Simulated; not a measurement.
# Ag4In2, ωPBEh: a self-consistent calculation at fixed positions

Program: an electronic-structure code (development build), plane waves with its own PAW datasets. The cell is a known structure type with other elements put in, at an estimated volume. It was generated, and needn't be a real material.

## Input

Lengths are in Å, energies in eV and positions fractional. Keys for the starting density, mixing and convergence are left out.

```yaml
crystal:
  lattice:
    - [2.279568, 3.948325, 0.0]
    - [-2.279568, 3.948325, 0.0]
    - [0.0, 0.0, 5.555515]
  atoms:
    - { symbol: Ag, position: [0.3333, 0.3334, 0.25] }
    - { symbol: Ag, position: [0.6666, 0.6667, 0.75] }
    - { symbol: Ag, position: [0.0, 0.0, 0.0] }
    - { symbol: Ag, position: [0.0, 0.0, 0.5] }
    - { symbol: In, position: [0.3333, 0.3334, 0.75] }
    - { symbol: In, position: [0.6666, 0.6667, 0.25] }
kpoints:
  mp_grid: { grid: [3, 3, 2], shift: [0, 0, 0] }
magnetization:
  spin_polarized: false
scf:
  occupations: { method: fermi_dirac }
hamiltonian:
  pseudopotentials: { kind: paw }
  xc: wpbeh
basis:
  ecutwfc: 420
```

## Result

The hybrid ran on the mesh above. Its free energy and density were then corrected to a 5×5×3 mesh, by adding the change that a PBE run showed between the two meshes.

- Free energy: -41561.9016 eV per cell, -6926.9836 eV per atom (its zero depends on the PAW datasets)
- Valence electrons: 102
- k-points at the start of the run: 8
- Spin: not polarised

Electrons near each atom are the smooth valence density's integral over a sphere (radii in Å: Ag 1.40, In 1.40). The spheres may overlap, only waves up to 11 Å⁻¹ are summed, and the values aren't ionic charges.

| Atom | Electrons |
|---|---|
| Ag 1 | 18.36 |
| Ag 2 | 18.36 |
| Ag 3 | 18.22 |
| Ag 4 | 18.22 |
| In 5 | 11.67 |
| In 6 | 11.67 |

Long-wave Fourier components of the smooth valence density, as its integral over the cell times exp(-iG·r), in electrons:

| h k l | d, Å | Re | Im |
|---|---|---|---|
| 0 1 0 | 3.948 | 5.63 | 0.01 |
| 1 0 0 | 3.948 | 5.63 | -0.01 |
| 1 1 0 | 3.948 | 5.65 | 0.00 |
| 0 1 1 | 3.218 | -9.11 | 0.00 |
| 0 1 -1 | 3.218 | 9.11 | 0.00 |
| 1 0 1 | 3.218 | -9.11 | 0.00 |
| 1 0 -1 | 3.218 | 9.11 | 0.00 |
| 1 1 1 | 3.218 | 9.11 | 0.00 |
| 1 1 -1 | 3.218 | -9.11 | 0.00 |
| 0 0 2 | 2.778 | -14.0 | 0.00 |
| 1 -1 0 | 2.280 | 50.5 | 0.02 |
| 1 2 0 | 2.280 | 50.5 | -0.01 |
| 2 1 0 | 2.280 | 50.5 | 0.01 |
| 0 1 2 | 2.272 | 35.0 | 0.00 |

This state isn't known to be the ground state.
